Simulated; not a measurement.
# Mg2La2As2, a composed functional: a self-consistent calculation at fixed positions

Program: an electronic-structure code (development build), plane waves with its own PAW datasets. The cell is a known structure type with other elements put in, at an estimated volume. It was generated, and needn't be a real material.

## Input

Lengths are in Å, energies in eV and positions fractional. Keys for the starting density, mixing and convergence are left out.

```yaml
crystal:
  lattice:
    - [4.664898, 0.0, 0.0]
    - [0.0, 4.664898, 0.0]
    - [0.0, 0.0, 7.530087]
  atoms:
    - { symbol: Mg, position: [0.0, 0.0, 0.0] }
    - { symbol: Mg, position: [0.5, 0.5, 0.0] }
    - { symbol: La, position: [0.5, 0.0, 0.6539] }
    - { symbol: La, position: [0.0, 0.5, 0.3461] }
    - { symbol: As, position: [0.5, 0.0, 0.2234] }
    - { symbol: As, position: [0.0, 0.5, 0.7766] }
kpoints:
  mp_grid: { grid: [4, 4, 3], shift: [0.0, 0.0, 0.5] }
magnetization:
  spin_polarized: false
scf:
  occupations: { method: gaussian, width: 0.0146 }
  lower_state_search: "off"
hamiltonian:
  pseudopotentials: { kind: paw }
  xc: { exchange: { rpbe: 0.23, b88: 0.77 }, correlation: lyp }
basis:
  ecutwfc: 420
```

## Result

- Free energy: -26120.3092 eV per cell, -4353.3849 eV per atom (its zero depends on the PAW datasets)
- Energy extrapolated to zero smearing: -26120.3085 eV per cell
- Valence electrons: 72
- k-points at the start of the run: 12
- Spin: not polarised

Electrons near each atom are the smooth valence density's integral over a sphere (radii in Å: Mg 1.40, La 1.40, As 1.40). The spheres may overlap, only waves up to 11 Å⁻¹ are summed, and the values aren't ionic charges.

| Atom | Electrons |
|---|---|
| Mg 1 | 8.92 |
| Mg 2 | 8.92 |
| La 3 | 8.18 |
| La 4 | 8.18 |
| As 5 | 14.02 |
| As 6 | 14.02 |

Long-wave Fourier components of the smooth valence density, as its integral over the cell times exp(-iG·r), in electrons:

| h k l | d, Å | Re | Im |
|---|---|---|---|
| 0 0 1 | 7.530 | 12.7 | 0.00 |
| 0 1 1 | 3.966 | 0.00 | -13.7 |
| 0 1 -1 | 3.966 | 0.00 | 13.7 |
| 1 0 1 | 3.966 | 0.00 | 13.7 |
| 1 0 -1 | 3.966 | 0.00 | -13.7 |
| 0 0 2 | 3.765 | -10.1 | 0.00 |
| 1 1 0 | 3.299 | -15.8 | 0.00 |
| 1 -1 0 | 3.299 | -15.8 | 0.00 |
| 1 1 1 | 3.021 | 15.3 | 0.00 |
| 1 1 -1 | 3.021 | 15.3 | 0.00 |
| 1 -1 1 | 3.021 | 15.3 | 0.00 |
| 1 -1 -1 | 3.021 | 15.3 | 0.00 |
| 0 1 2 | 2.930 | 0.00 | -13.7 |
| 0 1 -2 | 2.930 | 0.00 | 13.7 |

This state isn't known to be the ground state.
